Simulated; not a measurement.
# EuRh3B2, PBE: a self-consistent calculation at fixed positions

Program: an electronic-structure code (development build), plane waves with its own PAW datasets. The cell is a known structure type with other elements put in, at an estimated volume. It was generated, and needn't be a real material.

## Input

Lengths are in Å, energies in eV and positions fractional. Keys for the starting density, mixing and convergence are left out.

```yaml
crystal:
  lattice:
    - [5.633218, 0.0, 0.0]
    - [-2.816609, 4.87851, 0.0]
    - [0.0, 0.0, 3.085712]
  atoms:
    - { symbol: Eu, position: [0.0, 0.0, 0.0] }
    - { symbol: Rh, position: [0.5, 0.0, 0.5] }
    - { symbol: Rh, position: [0.5, 0.5, 0.5] }
    - { symbol: Rh, position: [0.0, 0.5, 0.5] }
    - { symbol: B, position: [0.3333, 0.6667, 0.0] }
    - { symbol: B, position: [0.6666, 0.3333, 0.0] }
kpoints:
  mp_grid: { grid: [4, 4, 6], shift: [0.0, 0.0, 0.5] }
magnetization:
  spin_polarized: false
scf:
  occupations: { method: gaussian, width: 0.0125 }
  lower_state_search: "off"
hamiltonian:
  pseudopotentials: { kind: paw }
  xc: pbe
basis:
  ecutwfc: 420
```

## Result

- Free energy: -28283.7827 eV per cell, -4713.9638 eV per atom (its zero depends on the PAW datasets)
- Energy extrapolated to zero smearing: -28283.7820 eV per cell
- Valence electrons: 74
- k-points at the start of the run: 21
- Spin: not polarised

Electrons near each atom are the smooth valence density's integral over a sphere (radii in Å: Eu 1.40, Rh 1.40, B 1.15). The spheres may overlap, only waves up to 11 Å⁻¹ are summed, and the values aren't ionic charges.

| Atom | Electrons |
|---|---|
| Eu 1 | 14.80 |
| Rh 2 | 16.45 |
| Rh 3 | 16.46 |
| Rh 4 | 16.46 |
| B 5 | 2.87 |
| B 6 | 2.87 |

Long-wave Fourier components of the smooth valence density, as its integral over the cell times exp(-iG·r), in electrons:

| h k l | d, Å | Re | Im |
|---|---|---|---|
| 0 1 0 | 4.878 | -3.07 | 0.00 |
| 1 0 0 | 4.878 | -3.07 | 0.00 |
| 1 -1 0 | 4.878 | -3.07 | 0.00 |
| 0 0 1 | 3.086 | -20.2 | 0.00 |
| 1 1 0 | 2.817 | 1.17 | 0.00 |
| 1 -2 0 | 2.817 | 1.17 | 0.00 |
| 2 -1 0 | 2.817 | 1.16 | 0.00 |
| 0 1 1 | 2.608 | 16.7 | 0.00 |
| 0 1 -1 | 2.608 | 16.7 | 0.00 |
| 1 0 1 | 2.608 | 16.7 | 0.00 |
| 1 0 -1 | 2.608 | 16.7 | 0.00 |
| 1 -1 1 | 2.608 | 16.7 | 0.00 |
| 1 -1 -1 | 2.608 | 16.7 | 0.00 |
| 0 2 0 | 2.439 | 32.9 | 0.00 |

A later search on this cell and these settings reached a state 5.7 meV per atom lower, so the state above isn't the ground state.
